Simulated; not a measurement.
# Mg3Rh3As3, PBEsol: a self-consistent calculation at fixed positions

Program: an electronic-structure code (development build), plane waves with its own PAW datasets. The cell is a known structure type with other elements put in, then strained and with its atoms displaced. It was generated, and needn't be a real material.

## Input

Lengths are in Å, energies in eV and positions fractional. Keys for the starting density, mixing and convergence are left out.

```yaml
crystal:
  lattice:
    - [6.751096, 0.053815, -0.082364]
    - [-3.328943, 5.500873, 0.045319]
    - [-0.047192, 0.002737, 3.732613]
  atoms:
    - { symbol: Mg, position: [0.577497, 0.980362, 0.500528] }
    - { symbol: Mg, position: [0.412135, 0.406894, 0.555387] }
    - { symbol: Mg, position: [0.003399, 0.558255, 0.447128] }
    - { symbol: Rh, position: [0.276443, 0.009902, 0.018691] }
    - { symbol: Rh, position: [0.764362, 0.716507, 0.98167] }
    - { symbol: Rh, position: [0.00858, 0.259963, 0.032494] }
    - { symbol: As, position: [0.033672, 0.972429, 0.500801] }
    - { symbol: As, position: [0.315779, 0.658379, 0.029841] }
    - { symbol: As, position: [0.649532, 0.32265, 0.956778] }
kpoints:
  mp_grid: { grid: [3, 3, 5], shift: [0.0, 0.0, 0.0] }
magnetization:
  spin_polarized: false
scf:
  occupations: { method: fermi_dirac }
  lower_state_search: "off"
hamiltonian:
  pseudopotentials: { kind: paw }
  xc: pbesol
basis:
  ecutwfc: 420
```

## Result

- Free energy: -39194.8353 eV per cell, -4354.9817 eV per atom (its zero depends on the PAW datasets)
- Energy extrapolated to zero smearing: -39194.7496 eV per cell
- Valence electrons: 126
- k-points at the start of the run: 23
- Spin: not polarised

Electrons near each atom are the smooth valence density's integral over a sphere (radii in Å: Mg 1.40, Rh 1.40, As 1.40). The spheres may overlap, only waves up to 11 Å⁻¹ are summed, and the values aren't ionic charges.

| Atom | Electrons |
|---|---|
| Mg 1 | 9.09 |
| Mg 2 | 9.24 |
| Mg 3 | 9.32 |
| Rh 4 | 16.71 |
| Rh 5 | 16.49 |
| Rh 6 | 16.42 |
| As 7 | 14.50 |
| As 8 | 14.56 |
| As 9 | 14.73 |

Long-wave Fourier components of the smooth valence density, as its integral over the cell times exp(-iG·r), in electrons:

| h k l | d, Å | Re | Im |
|---|---|---|---|
| 1 0 0 | 5.803 | 7.03 | -5.56 |
| 1 -1 0 | 5.719 | 4.59 | -8.11 |
| 0 1 0 | 5.527 | 3.80 | -0.36 |
| 0 0 1 | 3.732 | 25.5 | -1.46 |
| 2 -1 0 | 3.374 | 13.8 | 10.5 |
| 1 1 0 | 3.257 | 5.47 | -8.77 |
| 1 -2 0 | 3.212 | 6.68 | -13.9 |
| 1 0 -1 | 3.168 | 0.79 | 8.09 |
| 1 -1 -1 | 3.157 | -9.71 | -7.40 |
| 1 0 1 | 3.110 | -10.1 | -6.50 |
| 0 1 1 | 3.095 | -4.45 | -3.85 |
| 1 -1 1 | 3.094 | -0.20 | 4.47 |
| 0 1 -1 | 3.090 | -9.91 | -1.14 |
| 2 0 0 | 2.901 | 3.54 | -1.82 |

This state isn't known to be the ground state.
